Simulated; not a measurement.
# Bi4Cu4S8, LDA: a self-consistent calculation at fixed positions

Program: an electronic-structure code (development build), plane waves with its own PAW datasets. The cell is a slab in vacuum. It was generated, and needn't be a real material.

## Input

Lengths are in Å, energies in eV and positions fractional. Keys for the starting density, mixing and convergence are left out.

```yaml
crystal:
  lattice:
    - [5.964431, 0.0, 0.0]
    - [-0.146888, 14.902921, 0.0]
    - [0.0, 0.0, 19.10886196]
  atoms:
    - { symbol: Bi, position: [0.240299, 0.04243, 0.46280318] }
    - { symbol: Bi, position: [0.284235, 0.543103, 0.46094] }
    - { symbol: Bi, position: [0.735338, 0.388952, 0.53609726] }
    - { symbol: Bi, position: [0.791723, 0.891553, 0.53755211] }
    - { symbol: Cu, position: [0.256051, 0.819617, 0.41471476] }
    - { symbol: Cu, position: [0.24529, 0.319929, 0.41402691] }
    - { symbol: Cu, position: [0.76618, 0.611841, 0.5854511] }
    - { symbol: Cu, position: [0.765621, 0.11292, 0.58486596] }
    - { symbol: S, position: [0.874638, 0.820336, 0.41317151] }
    - { symbol: S, position: [0.625536, 0.320607, 0.41435947] }
    - { symbol: S, position: [0.401026, 0.61205, 0.58480029] }
    - { symbol: S, position: [0.148857, 0.110876, 0.58682849] }
    - { symbol: S, position: [0.637891, 0.076253, 0.46880529] }
    - { symbol: S, position: [0.891038, 0.571784, 0.46830266] }
    - { symbol: S, position: [0.133568, 0.356934, 0.53018608] }
    - { symbol: S, position: [0.388466, 0.857351, 0.53067356] }
kpoints:
  mp_grid: { grid: [3, 2, 1], shift: [0.0, 0.5, 0.0] }
magnetization:
  spin_polarized: false
scf:
  occupations: { method: fermi_dirac }
hamiltonian:
  pseudopotentials: { kind: paw }
  xc: lda
basis:
  ecutwfc: 420
efield:
  axis: 3
  dipole_correction: true
```

## Result

- Free energy: -81513.8654 eV per cell, -5094.6166 eV per atom (its zero depends on the PAW datasets)
- Energy extrapolated to zero smearing: -81513.7875 eV per cell
- Valence electrons: 184
- k-points at the start of the run: 3
- Spin: not polarised

Electrons near each atom are the smooth valence density's integral over a sphere (radii in Å: Bi 1.40, Cu 1.40, S 1.32). The spheres may overlap, only waves up to 11 Å⁻¹ are summed, and the values aren't ionic charges.

| Atom | Electrons |
|---|---|
| Bi 1 | 12.73 |
| Bi 2 | 12.74 |
| Bi 3 | 12.73 |
| Bi 4 | 12.71 |
| Cu 5 | 18.25 |
| Cu 6 | 18.27 |
| Cu 7 | 18.33 |
| Cu 8 | 18.24 |
| S 9 | 5.11 |
| S 10 | 5.13 |
| S 11 | 5.16 |
| S 12 | 5.11 |
| S 13 | 5.23 |
| S 14 | 5.25 |
| S 15 | 5.23 |
| S 16 | 5.20 |

Long-wave Fourier components of the smooth valence density, as its integral over the cell times exp(-iG·r), in electrons:

| h k l | d, Å | Re | Im |
|---|---|---|---|
| 0 0 1 | 19.109 | -165 | -0.43 |
| 0 1 0 | 14.903 | 0.01 | -0.32 |
| 0 1 1 | 11.752 | -0.04 | 0.65 |
| 0 1 -1 | 11.752 | -0.05 | -0.02 |
| 0 0 2 | 9.554 | 116 | 0.67 |
| 0 1 2 | 8.043 | 0.10 | -0.89 |
| 0 1 -2 | 8.043 | 0.15 | 0.25 |
| 0 2 0 | 7.452 | 9.29 | 4.06 |
| 0 2 1 | 6.942 | 17.9 | 8.23 |
| 0 2 -1 | 6.942 | -40.3 | -18.1 |
| 0 0 3 | 6.370 | -51.6 | -0.63 |
| 1 0 0 | 5.964 | 2.57 | -0.15 |
| 0 2 2 | 5.876 | -30.3 | -13.8 |
| 0 2 -2 | 5.876 | 62.3 | 28.0 |

This state isn't known to be the ground state.
